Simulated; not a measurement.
# Sb4Ti2, PBE: a self-consistent calculation at fixed positions

Program: an electronic-structure code (development build), plane waves with its own PAW datasets. The cell is strained, with displaced atoms. It was generated, and needn't be a real material.

## Input

Lengths are in Å, energies in eV and positions fractional. Keys for the starting density, mixing and convergence are left out.

```yaml
crystal:
  lattice:
    - [-3.255661, 3.267722, 2.900955]
    - [3.288339, -3.232034, 2.897509]
    - [3.323777, 3.300149, -2.860102]
  atoms:
    - { symbol: Sb, position: [0.626339, 0.140136, 0.797064] }
    - { symbol: Sb, position: [0.168806, 0.371711, 0.524641] }
    - { symbol: Sb, position: [0.339932, 0.847568, 0.193178] }
    - { symbol: Sb, position: [0.862656, 0.667971, 0.495731] }
    - { symbol: Ti, position: [0.243914, 0.236904, 0.00782], spin: 1, spin_axis: [-0.88345, -0.42744, -0.19187] }
    - { symbol: Ti, position: [0.762506, 0.758694, 0.022813], spin: 1, spin_axis: [0.14067, 0.80969, -0.56976] }
kpoints:
  mp_grid: { grid: [4, 4, 4], shift: [0.0, 0.5, 0.5] }
magnetization:
  noncollinear: true
  spin_orbit: false
scf:
  occupations: { method: gaussian, width: 0.0141 }
hamiltonian:
  pseudopotentials: { kind: paw }
  xc: pbe
basis:
  ecutwfc: 420
```

## Result

- Free energy: -30939.2849 eV per cell, -5156.5475 eV per atom (its zero depends on the PAW datasets)
- Energy extrapolated to zero smearing: -30939.2849 eV per cell
- Valence electrons: 84
- k-points at the start of the run: 32
- Spin: spinor wavefunctions, with every site's spin moment under 0.01 μB

Electrons near each atom are the smooth valence density's integral over a sphere (radii in Å: Sb 1.40, Ti 1.40). The spheres may overlap, only waves up to 11 Å⁻¹ are summed, and the values aren't ionic charges.

| Atom | Electrons |
|---|---|
| Sb 1 | 13.21 |
| Sb 2 | 13.21 |
| Sb 3 | 13.24 |
| Sb 4 | 13.22 |
| Ti 5 | 10.97 |
| Ti 6 | 10.98 |

Long-wave Fourier components of the smooth valence density, as its integral over the cell times exp(-iG·r), in electrons:

| h k l | d, Å | Re | Im |
|---|---|---|---|
| 0 0 1 | 4.707 | 3.21 | -0.12 |
| 1 -1 0 | 4.612 | 3.09 | -2.04 |
| 0 1 0 | 4.383 | 1.60 | 2.23 |
| 1 0 0 | 4.373 | -0.02 | -2.80 |
| 1 0 -1 | 4.335 | -2.11 | 1.45 |
| 0 1 -1 | 4.320 | -0.45 | -0.77 |
| 1 -1 -1 | 3.305 | 4.87 | 0.32 |
| 1 -1 1 | 3.283 | 2.16 | -2.34 |
| 1 1 -1 | 2.899 | 20.1 | -2.07 |
| 0 1 1 | 2.665 | 27.1 | -1.07 |
| 1 0 1 | 2.657 | -21.3 | -0.95 |
| 1 0 -2 | 2.632 | 26.0 | 0.95 |
| 0 1 -2 | 2.623 | -22.5 | 0.23 |
| 1 -2 0 | 2.619 | -23.0 | -2.58 |

This state isn't known to be the ground state.
